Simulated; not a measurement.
# La3Os2O10, PBE: a self-consistent calculation at fixed positions

Program: an electronic-structure code (development build), plane waves with its own PAW datasets. The cell matches entry 1004047 of the Crystallography Open Database, at 0.971 times its volume per atom.

## Input

Lengths are in Å, energies in eV and positions fractional. Keys for the starting density, mixing and convergence are left out.

```yaml
crystal:
  lattice:
    - [3.916362, 3.942105, 0.0]
    - [3.916362, -3.942105, 0.0]
    - [2.997485, 0.0, -6.211665]
  atoms:
    - { symbol: La, position: [0.5, 0.5, 0.0] }
    - { symbol: La, position: [0.24319, 0.75681, 0.5] }
    - { symbol: La, position: [0.75681, 0.24319, 0.5] }
    - { symbol: Os, position: [0.13397, 0.13397, 0.82162] }
    - { symbol: Os, position: [0.86603, 0.86603, 0.17838] }
    - { symbol: O, position: [0.86059, 0.86059, 0.8941] }
    - { symbol: O, position: [0.13941, 0.13941, 0.1059] }
    - { symbol: O, position: [0.37728, 0.90258, 0.78779] }
    - { symbol: O, position: [0.09742, 0.62272, 0.21221] }
    - { symbol: O, position: [0.62272, 0.09742, 0.21221] }
    - { symbol: O, position: [0.90258, 0.37728, 0.78779] }
    - { symbol: O, position: [0.40242, 0.40242, 0.71862] }
    - { symbol: O, position: [0.59758, 0.59758, 0.28138] }
    - { symbol: O, position: [0.17857, 0.17857, 0.52311] }
    - { symbol: O, position: [0.82143, 0.82143, 0.47689] }
kpoints:
  mp_grid: { grid: [4, 4, 3], shift: [0.0, 0.0, 0.5] }
magnetization:
  spin_polarized: false
scf:
  occupations: { method: fermi_dirac }
  lower_state_search: "off"
hamiltonian:
  pseudopotentials: { kind: paw }
  xc: pbe
basis:
  ecutwfc: 420
```

## Result

- Free energy: -47203.6482 eV per cell, -3146.9099 eV per atom (its zero depends on the PAW datasets)
- Energy extrapolated to zero smearing: -47203.5625 eV per cell
- Valence electrons: 125
- k-points at the start of the run: 17
- Spin: not polarised

Electrons near each atom are the smooth valence density's integral over a sphere (radii in Å: La 1.40, Os 1.40, O 0.95). The spheres may overlap, only waves up to 11 Å⁻¹ are summed, and the values aren't ionic charges.

| Atom | Electrons |
|---|---|
| La 1 | 8.22 |
| La 2 | 8.23 |
| La 3 | 8.23 |
| Os 4 | 16.07 |
| Os 5 | 16.07 |
| O 6 | 5.74 |
| O 7 | 5.74 |
| O 8 | 5.73 |
| O 9 | 5.73 |
| O 10 | 5.73 |
| O 11 | 5.73 |
| O 12 | 5.81 |
| O 13 | 5.81 |
| O 14 | 5.74 |
| O 15 | 5.74 |

Long-wave Fourier components of the smooth valence density, as its integral over the cell times exp(-iG·r), in electrons:

| h k l | d, Å | Re | Im |
|---|---|---|---|
| 0 0 1 | 6.212 | 4.25 | 0.00 |
| 0 1 0 | 5.257 | 14.1 | 0.00 |
| 1 0 0 | 5.257 | 14.1 | 0.00 |
| 0 1 1 | 4.864 | 22.6 | 0.00 |
| 1 0 1 | 4.864 | 22.6 | 0.00 |
| 1 -1 0 | 3.942 | 26.7 | 0.00 |
| 1 1 1 | 3.874 | 21.1 | 0.00 |
| 1 1 0 | 3.527 | 5.02 | 0.00 |
| 0 1 -1 | 3.494 | -14.0 | 0.00 |
| 1 0 -1 | 3.494 | -14.0 | 0.00 |
| 1 -1 1 | 3.328 | 14.3 | 0.00 |
| 1 -1 -1 | 3.328 | 14.3 | 0.00 |
| 0 1 2 | 3.159 | -0.07 | 0.00 |
| 1 0 2 | 3.159 | -0.07 | 0.00 |

This state isn't known to be the ground state.
